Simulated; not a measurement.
# Tb2P2, PBE +U: a self-consistent calculation at fixed positions

Program: an electronic-structure code (development build), plane waves with its own PAW datasets. The cell is a known structure type with other elements put in, at an estimated volume. It was generated, and needn't be a real material.

## Input

Lengths are in Å, energies in eV and positions fractional. Keys for the starting density, mixing and convergence are left out.

```yaml
crystal:
  lattice:
    - [5.69678344, 2.84839172, 2.84839172]
    - [2.84839172, 5.69678344, 2.84839172]
    - [2.84839172, 2.84839172, 5.69678344]
  atoms:
    - { symbol: Tb, position: [0.0, 0.0, 0.0], spin: 6.0 }
    - { symbol: Tb, position: [0.5, 0.5, 0.5], spin: 6.0 }
    - { symbol: P, position: [0.25, 0.25, 0.25] }
    - { symbol: P, position: [0.75, 0.75, 0.75] }
kpoints:
  mp_grid: { grid: [5, 5, 5], shift: [0.0, 0.0, 0.0] }
magnetization:
  spin_polarized: true
scf:
  occupations: { method: fermi_dirac, width: 0.0369 }
hamiltonian:
  pseudopotentials: { kind: paw }
  xc: pbe
  hubbard:
    projectors: all-electron-ortho-atomic
    sites: [{ species: Tb, l: f, u_eff: 2.44 }]
basis:
  ecutwfc: 420
```

## Result

- Free energy: -21404.7822 eV per cell, -5351.1955 eV per atom (its zero depends on the PAW datasets)
- Energy extrapolated to zero smearing: -21404.7813 eV per cell
- Valence electrons: 48
- k-points at the start of the run: 19
- Spin: collinear
- Total spin moment of the cell: about 12.0 μB

Electrons near each atom are the smooth valence density's integral over a sphere (radii in Å: Tb 1.40, P 1.39). The spheres may overlap, only waves up to 11 Å⁻¹ are summed, and the values aren't ionic charges. The spin moments are the program's own, from other spheres that don't overlap.

| Atom | Electrons | Spin moment, μB |
|---|---|---|
| Tb 1 | 16.71 | 5.97 |
| Tb 2 | 16.71 | 5.97 |
| P 3 | 4.62 | -0.07 |
| P 4 | 4.62 | -0.07 |

Long-wave Fourier components of the smooth valence density, as its integral over the cell times exp(-iG·r), in electrons:

| h k l | d, Å | Re | Im |
|---|---|---|---|
| 2 2 2 | 3.289 | 20.1 | 0.00 |
| 0 1 1 | 3.289 | 20.1 | 0.00 |
| 1 1 0 | 3.289 | 20.1 | 0.00 |
| 1 0 1 | 3.289 | 20.1 | 0.00 |
| 1 2 1 | 2.848 | 25.3 | 0.00 |
| 1 1 2 | 2.848 | 25.3 | 0.00 |
| 2 1 1 | 2.848 | 25.3 | 0.00 |
| 0 1 -1 | 2.014 | 15.9 | 0.00 |
| 1 -1 0 | 2.014 | 15.9 | 0.00 |
| 2 3 3 | 2.014 | 16.0 | 0.00 |
| 3 3 2 | 2.014 | 16.0 | 0.00 |
| 1 0 -1 | 2.014 | 15.9 | 0.00 |
| 3 2 3 | 2.014 | 16.0 | 0.00 |
| 3 4 3 | 1.718 | 12.2 | 0.00 |

This state isn't known to be the ground state. An open f shell has many self-consistent states, and a run often ends in a higher one.
